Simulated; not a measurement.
# Sr4H4I4, r2SCAN: a self-consistent calculation at fixed positions

Program: an electronic-structure code (development build), plane waves with its own PAW datasets. The cell is a slab in vacuum. It was generated, and needn't be a real material.

## Input

Lengths are in Å, energies in eV and positions fractional. Keys for the starting density, mixing and convergence are left out.

```yaml
crystal:
  lattice:
    - [4.480955, 0.0, 0.0]
    - [0.016258, 8.407238, 0.0]
    - [0.0, 0.0, 19.168505]
  atoms:
    - { symbol: Sr, position: [0.49884, 0.215722, 0.161395] }
    - { symbol: Sr, position: [0.498717, 0.222641, 0.382927] }
    - { symbol: Sr, position: [0.992355, 0.79886, 0.059676] }
    - { symbol: Sr, position: [0.003289, 0.814877, 0.278215] }
    - { symbol: H, position: [0.990144, 0.995312, 0.163265] }
    - { symbol: H, position: [0.00315, 0.019945, 0.388056] }
    - { symbol: H, position: [0.48431, 0.994339, 0.05441] }
    - { symbol: H, position: [0.479464, 0.014277, 0.273098] }
    - { symbol: I, position: [0.49011, 0.70725, 0.161437] }
    - { symbol: I, position: [0.482152, 0.708591, 0.384122] }
    - { symbol: I, position: [0.993968, 0.312395, 0.059968] }
    - { symbol: I, position: [0.98752, 0.314229, 0.277909] }
kpoints:
  mp_grid: { grid: [4, 2, 1], shift: [0.5, 0.5, 0.0] }
magnetization:
  spin_polarized: false
scf:
  occupations: { method: fermi_dirac }
  lower_state_search: "off"
hamiltonian:
  pseudopotentials: { kind: paw }
  xc: r2scan
basis:
  ecutwfc: 500
```

## Result

- Free energy: -44407.8249 eV per cell, -3700.6521 eV per atom (its zero depends on the PAW datasets)
- Energy extrapolated to zero smearing: -44407.8249 eV per cell
- Valence electrons: 112
- k-points at the start of the run: 4
- Spin: not polarised

Electrons near each atom are the smooth valence density's integral over a sphere (radii in Å: Sr 1.40, H 0.66, I 1.40). The spheres may overlap, only waves up to 11 Å⁻¹ are summed, and the values aren't ionic charges.

| Atom | Electrons |
|---|---|
| Sr 1 | 7.99 |
| Sr 2 | 7.95 |
| Sr 3 | 7.97 |
| Sr 4 | 7.98 |
| H 5 | 0.62 |
| H 6 | 0.59 |
| H 7 | 0.59 |
| H 8 | 0.61 |
| I 9 | 15.22 |
| I 10 | 15.16 |
| I 11 | 15.18 |
| I 12 | 15.22 |

Long-wave Fourier components of the smooth valence density, as the integral over the cell of the density times exp(-iG·r), in electrons:

| h k l | d, Å | Re | Im |
|---|---|---|---|
| 0 0 1 | 19.169 | 14.9 | -78.9 |
| 0 0 2 | 9.584 | -14.1 | -6.34 |
| 0 1 0 | 8.407 | -6.75 | 0.45 |
| 0 1 1 | 7.699 | -0.07 | -2.11 |
| 0 1 -1 | 7.699 | -2.75 | -11.3 |
| 0 0 3 | 6.389 | 12.5 | -22.9 |
| 0 1 2 | 6.320 | -2.22 | 0.19 |
| 0 1 -2 | 6.320 | 2.94 | -1.12 |
| 0 1 3 | 5.087 | 4.78 | -7.19 |
| 0 1 -3 | 5.087 | -7.60 | -10.9 |
| 0 0 4 | 4.792 | -16.3 | -13.7 |
| 1 0 0 | 4.481 | 0.07 | -0.88 |
| 1 0 1 | 4.363 | 17.0 | 4.19 |
| 1 0 -1 | 4.363 | 18.3 | -1.71 |

This state isn't known to be the ground state.
